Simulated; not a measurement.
# H12B4, a composed functional: a self-consistent calculation at fixed positions

Program: an electronic-structure code (development build), plane waves with its own PAW datasets. The cell is a known structure type with other elements put in, at an estimated volume, with no exact symmetry. It was generated, and needn't be a real material.

## Input

Lengths are in Å, energies in eV and positions fractional. Keys for the starting density, mixing and convergence are left out.

```yaml
crystal:
  lattice:
    - [4.60684039, -0.00171021, 0.06052241]
    - [-0.00252469, 6.81913828, -0.12249809]
    - [-1.52530382, -0.10387877, 5.39828602]
  atoms:
    - { symbol: H, position: [0.208671, 0.507822, 0.79565] }
    - { symbol: H, position: [0.307025, 0.997381, 0.68643] }
    - { symbol: H, position: [0.803896, 0.509102, 0.188288] }
    - { symbol: H, position: [0.702214, 0.99137, 0.308271] }
    - { symbol: H, position: [0.11568, 0.379491, 0.470426] }
    - { symbol: H, position: [0.38663, 0.874744, 0.024576] }
    - { symbol: H, position: [0.870434, 0.622961, 0.526431] }
    - { symbol: H, position: [0.620398, 0.129831, 0.98727] }
    - { symbol: H, position: [0.79412, 0.339256, 0.660736] }
    - { symbol: H, position: [0.698596, 0.862951, 0.823279] }
    - { symbol: H, position: [0.210945, 0.64361, 0.327605] }
    - { symbol: H, position: [0.310477, 0.14107, 0.173522] }
    - { symbol: B, position: [0.004603, 0.467803, 0.632284] }
    - { symbol: B, position: [0.476969, 0.954924, 0.844277] }
    - { symbol: B, position: [0.998842, 0.539465, 0.370598] }
    - { symbol: B, position: [0.509021, 0.043917, 0.147066] }
kpoints:
  mp_grid: { grid: [4, 3, 4], shift: [0.5, 0.0, 0.5] }
magnetization:
  spin_polarized: false
scf:
  occupations: { method: fermi_dirac }
  lower_state_search: "off"
hamiltonian:
  pseudopotentials: { kind: paw }
  xc: { exchange: rpbe, correlation: pbe }
basis:
  ecutwfc: 420
```

## Result

- Free energy: -819.7253 eV per cell, -51.2328 eV per atom (its zero depends on the PAW datasets)
- Energy extrapolated to zero smearing: -819.7253 eV per cell
- Valence electrons: 24
- k-points at the start of the run: 24
- Spin: not polarised

Electrons near each atom are the smooth valence density's integral over a sphere (radii in Å: H 0.66, B 1.15). The spheres may overlap, only waves up to 11 Å⁻¹ are summed, and the values aren't ionic charges.

| Atom | Electrons |
|---|---|
| H 1 | 0.83 |
| H 2 | 0.90 |
| H 3 | 0.80 |
| H 4 | 0.82 |
| H 5 | 0.79 |
| H 6 | 0.77 |
| H 7 | 0.78 |
| H 8 | 0.74 |
| H 9 | 0.69 |
| H 10 | 0.78 |
| H 11 | 0.73 |
| H 12 | 0.82 |
| B 13 | 3.67 |
| B 14 | 3.53 |
| B 15 | 3.70 |
| B 16 | 3.60 |

Long-wave Fourier components of the smooth valence density, as its integral over the cell times exp(-iG·r), in electrons:

| h k l | d, Å | Re | Im |
|---|---|---|---|
| 0 1 0 | 6.816 | 0.01 | 0.20 |
| 0 0 1 | 5.415 | -0.59 | -0.02 |
| 1 0 0 | 4.449 | -0.21 | -0.14 |
| 0 1 -1 | 4.319 | 7.16 | -0.11 |
| 0 1 1 | 4.165 | 6.56 | -0.03 |
| 1 0 -1 | 3.982 | -7.30 | -0.01 |
| 1 -1 0 | 3.744 | -10.3 | -0.05 |
| 1 1 0 | 3.708 | -9.90 | 0.06 |
| 1 1 -1 | 3.465 | -1.53 | -0.21 |
| 1 -1 -1 | 3.411 | 1.97 | -0.07 |
| 0 2 0 | 3.408 | 8.35 | -0.23 |
| 1 0 1 | 3.069 | -5.18 | -0.02 |
| 0 2 -1 | 2.934 | 3.70 | -0.06 |
| 0 2 1 | 2.837 | -4.34 | -0.05 |

This state isn't known to be the ground state.
